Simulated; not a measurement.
# Hf2Br8, PBE: a self-consistent calculation at fixed positions

Program: an electronic-structure code (development build), plane waves with its own PAW datasets. The cell is disordered. It was generated, and needn't be a real material.

## Input

Lengths are in Å, energies in eV and positions fractional. Keys for the starting density, mixing and convergence are left out.

```yaml
crystal:
  lattice:
    - [6.319573, -1.069182, -0.254626]
    - [-0.117145, 7.493765, 0.997475]
    - [0.034907, -0.571537, 6.952518]
  atoms:
    - { symbol: Hf, position: [0.798346, 0.486218, 0.429791] }
    - { symbol: Hf, position: [0.008573, 0.217599, 0.047758] }
    - { symbol: Br, position: [0.230874, 0.589044, 0.734691] }
    - { symbol: Br, position: [0.339261, 0.913021, 0.980875] }
    - { symbol: Br, position: [0.317225, 0.56879, 0.262789] }
    - { symbol: Br, position: [0.66087, 0.083745, 0.683163] }
    - { symbol: Br, position: [0.241241, 0.214232, 0.609796] }
    - { symbol: Br, position: [0.133901, 0.891654, 0.370564] }
    - { symbol: Br, position: [0.661451, 0.899616, 0.308269] }
    - { symbol: Br, position: [0.682671, 0.585473, 0.891702] }
kpoints:
  mp_grid: { grid: [3, 3, 3], shift: [0.5, 0.0, 0.0] }
magnetization:
  spin_polarized: false
scf:
  occupations: { method: fermi_dirac }
  lower_state_search: "off"
hamiltonian:
  pseudopotentials: { kind: paw }
  xc: pbe
basis:
  ecutwfc: 420
```

## Result

- Free energy: -53704.2004 eV per cell, -5370.4200 eV per atom (its zero depends on the PAW datasets)
- Energy extrapolated to zero smearing: -53704.0530 eV per cell
- Valence electrons: 108
- k-points at the start of the run: 14
- Spin: not polarised

Electrons near each atom are the smooth valence density's integral over a sphere (radii in Å: Hf 1.40, Br 1.40). The spheres may overlap, only waves up to 11 Å⁻¹ are summed, and the values aren't ionic charges.

| Atom | Electrons |
|---|---|
| Hf 1 | 23.28 |
| Hf 2 | 23.27 |
| Br 3 | 5.88 |
| Br 4 | 5.90 |
| Br 5 | 5.92 |
| Br 6 | 5.89 |
| Br 7 | 5.90 |
| Br 8 | 5.91 |
| Br 9 | 5.93 |
| Br 10 | 5.92 |

Long-wave Fourier components of the smooth valence density, as its integral over the cell times exp(-iG·r), in electrons:

| h k l | d, Å | Re | Im |
|---|---|---|---|
| 0 1 0 | 7.421 | -13.3 | -14.8 |
| 0 0 1 | 6.967 | -2.49 | -13.0 |
| 1 0 0 | 6.302 | 20.9 | 9.94 |
| 1 -1 0 | 5.313 | -5.35 | 6.44 |
| 0 1 1 | 5.203 | 19.6 | -8.68 |
| 0 1 -1 | 4.964 | 17.4 | -16.6 |
| 1 0 -1 | 4.702 | 2.92 | -5.87 |
| 1 0 1 | 4.646 | 16.8 | -26.1 |
| 1 1 0 | 4.418 | -0.86 | -38.3 |
| 1 -1 -1 | 4.317 | 8.75 | 32.6 |
| 1 -1 1 | 4.138 | 9.31 | 31.7 |
| 1 1 1 | 3.764 | -6.49 | -12.2 |
| 0 2 0 | 3.711 | 9.55 | -8.18 |
| 1 1 -1 | 3.698 | 21.0 | -6.89 |

This state isn't known to be the ground state.
